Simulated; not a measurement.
# Li6Ag4Ge6, r2SCAN: a self-consistent calculation at fixed positions

Program: an electronic-structure code (development build), plane waves with its own PAW datasets. The cell is a known structure type with other elements put in, at an estimated volume, with no exact symmetry. It was generated, and needn't be a real material.

## Input

Lengths are in Å, energies in eV and positions fractional. Keys for the starting density, mixing and convergence are left out.

```yaml
crystal:
  lattice:
    - [6.12616004, 0.17193921, 0.00437394]
    - [0.17193921, 6.157334, 0.05245935]
    - [0.00440491, 0.05283391, 6.08813101]
  atoms:
    - { symbol: Li, position: [0.752024, 0.246156, 0.265916] }
    - { symbol: Li, position: [0.25368, 0.752073, 0.70714] }
    - { symbol: Ag, position: [0.016174, 0.998455, 0.012272] }
    - { symbol: Ag, position: [0.492239, 0.989183, 0.523605] }
    - { symbol: Ag, position: [0.481266, 0.507058, 0.00973] }
    - { symbol: Ag, position: [0.97004, 0.494592, 0.486574] }
    - { symbol: Ge, position: [0.248068, 0.248079, 0.26417] }
    - { symbol: Ge, position: [0.234723, 0.222252, 0.757194] }
    - { symbol: Ge, position: [0.748143, 0.764345, 0.753126] }
    - { symbol: Ge, position: [0.742856, 0.754358, 0.239539] }
    - { symbol: Li, position: [0.99414, 0.999752, 0.53119] }
    - { symbol: Li, position: [0.466478, 0.004426, 0.010308] }
    - { symbol: Li, position: [0.506709, 0.456538, 0.489967] }
    - { symbol: Li, position: [0.98561, 0.505196, 0.010554] }
    - { symbol: Ge, position: [0.260956, 0.749961, 0.295185] }
    - { symbol: Ge, position: [0.794898, 0.224802, 0.743956] }
kpoints:
  mp_grid: { grid: [3, 3, 3], shift: [0.0, 0.0, 0.0] }
magnetization:
  spin_polarized: false
scf:
  occupations: { method: fermi_dirac }
  lower_state_search: "off"
hamiltonian:
  pseudopotentials: { kind: paw }
  xc: r2scan
basis:
  ecutwfc: 500
```

## Result

- Free energy: -57464.0949 eV per cell, -3591.5059 eV per atom (its zero depends on the PAW datasets)
- Energy extrapolated to zero smearing: -57464.0510 eV per cell
- Valence electrons: 178
- k-points at the start of the run: 14
- Spin: not polarised

Electrons near each atom are the smooth valence density's integral over a sphere (radii in Å: Li 1.40, Ag 1.40, Ge 1.40). The spheres may overlap, only waves up to 11 Å⁻¹ are summed, and the values aren't ionic charges.

| Atom | Electrons |
|---|---|
| Li 1 | 2.89 |
| Li 2 | 3.01 |
| Ag 3 | 18.40 |
| Ag 4 | 18.45 |
| Ag 5 | 18.19 |
| Ag 6 | 18.40 |
| Ge 7 | 13.07 |
| Ge 8 | 13.13 |
| Ge 9 | 13.03 |
| Ge 10 | 13.03 |
| Li 11 | 3.23 |
| Li 12 | 3.04 |
| Li 13 | 2.95 |
| Li 14 | 2.92 |
| Ge 15 | 13.08 |
| Ge 16 | 13.12 |

Long-wave Fourier components of the smooth valence density, as its integral over the cell times exp(-iG·r), in electrons:

| h k l | d, Å | Re | Im |
|---|---|---|---|
| 0 1 0 | 6.149 | 5.95 | 1.12 |
| 1 0 0 | 6.119 | 3.04 | -1.90 |
| 0 0 1 | 6.088 | -4.18 | -0.78 |
| 1 1 0 | 4.464 | -17.9 | -10.5 |
| 0 1 1 | 4.364 | 17.8 | 7.55 |
| 1 0 1 | 4.317 | -17.3 | 0.67 |
| 1 0 -1 | 4.314 | 17.8 | -3.28 |
| 0 1 -1 | 4.290 | -17.5 | -8.99 |
| 1 -1 0 | 4.221 | 19.1 | 4.10 |
| 1 1 1 | 3.622 | 45.5 | 1.97 |
| 1 1 -1 | 3.578 | 40.8 | 5.24 |
| 1 -1 -1 | 3.487 | 55.1 | 3.66 |
| 1 -1 1 | 3.451 | 47.8 | 0.35 |
| 0 2 0 | 3.075 | -3.05 | -1.90 |

This state isn't known to be the ground state.
